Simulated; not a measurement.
# Co2Ti2O6, PBE +U: a self-consistent calculation at fixed positions

Program: an electronic-structure code (development build), plane waves with its own PAW datasets. The cell is a known structure type with other elements put in, at an estimated volume. It was generated, and needn't be a real material.

## Input

Lengths are in Å, energies in eV and positions fractional. Keys for the starting density, mixing and convergence are left out.

```yaml
crystal:
  lattice:
    - [2.45539646, 4.25286982, 0.0]
    - [-2.45539646, 4.25286982, 0.0]
    - [-2.45539646, 1.41762026, 4.50140208]
  atoms:
    - { symbol: Co, position: [0.35563, 0.28874, 0.06689] }
    - { symbol: Co, position: [0.64437, 0.71126, 0.93311] }
    - { symbol: Ti, position: [0.14496, 0.71008, 0.43488] }
    - { symbol: Ti, position: [0.85504, 0.28992, 0.56512] }
    - { symbol: O, position: [0.56231, 0.21308, 0.73923] }
    - { symbol: O, position: [0.22461, 0.82308, 0.73923] }
    - { symbol: O, position: [0.95231, 0.48538, 0.73923] }
    - { symbol: O, position: [0.43769, 0.78692, 0.26077] }
    - { symbol: O, position: [0.77539, 0.17692, 0.26077] }
    - { symbol: O, position: [0.04769, 0.51462, 0.26077] }
  symmetry: { detect: false, time_reversal: true }
kpoints:
  mp_grid: { grid: [5, 5, 4], shift: [0.0, 0.5, 0.0] }
magnetization:
  spin_polarized: true
scf:
  occupations: { method: gaussian, width: 0.1489 }
  lower_state_search: "off"
hamiltonian:
  pseudopotentials: { kind: paw }
  xc: pbe
  hubbard:
    projectors: all-electron-ortho-atomic
    sites:
      - { species: Co, l: d, u_eff: 3.02 }
      - { species: Ti, l: d, u_eff: 1.68 }
basis:
  ecutwfc: 420
```

## Result

- Free energy: -18656.8849 eV per cell, -1865.6885 eV per atom (its zero depends on the PAW datasets)
- Energy extrapolated to zero smearing: -18656.8849 eV per cell
- Valence electrons: 94
- k-points at the start of the run: 51
- Spin: collinear
- Total spin moment of the cell: about -6.0 μB

Electrons near each atom are the smooth valence density's integral over a sphere (radii in Å: Co 1.39, Ti 1.40, O 0.95). The spheres may overlap, only waves up to 11 Å⁻¹ are summed, and the values aren't ionic charges. The spin moments are the program's own, from other spheres that don't overlap.

| Atom | Electrons | Spin moment, μB |
|---|---|---|
| Co 1 | 16.81 | -2.48 |
| Co 2 | 16.81 | -2.48 |
| Ti 3 | 12.67 | -0.07 |
| Ti 4 | 12.67 | -0.07 |
| O 5 | 5.85 | -0.06 |
| O 6 | 5.85 | -0.06 |
| O 7 | 5.85 | -0.06 |
| O 8 | 5.85 | -0.06 |
| O 9 | 5.85 | -0.06 |
| O 10 | 5.85 | -0.06 |

Long-wave Fourier components of the smooth valence density, as its integral over the cell times exp(-iG·r), in electrons:

| h k l | d, Å | Re | Im |
|---|---|---|---|
| 0 0 1 | 4.501 | 7.46 | 0.00 |
| 1 1 0 | 4.056 | -4.63 | 0.00 |
| 0 1 1 | 4.056 | -4.63 | 0.00 |
| 1 0 0 | 4.056 | -4.63 | 0.00 |
| 0 1 0 | 3.599 | -13.7 | 0.00 |
| 1 0 -1 | 3.599 | -13.7 | 0.00 |
| 1 1 1 | 3.599 | -13.7 | 0.00 |
| 1 1 -1 | 2.644 | -29.6 | 0.00 |
| 0 1 2 | 2.644 | -29.6 | 0.00 |
| 1 0 1 | 2.644 | -29.6 | 0.00 |
| 1 -1 -1 | 2.455 | 23.2 | 0.00 |
| 1 2 1 | 2.455 | 23.2 | 0.00 |
| 2 1 0 | 2.455 | 23.2 | 0.00 |
| 0 1 -1 | 2.280 | 0.91 | 0.00 |

This state isn't known to be the ground state.
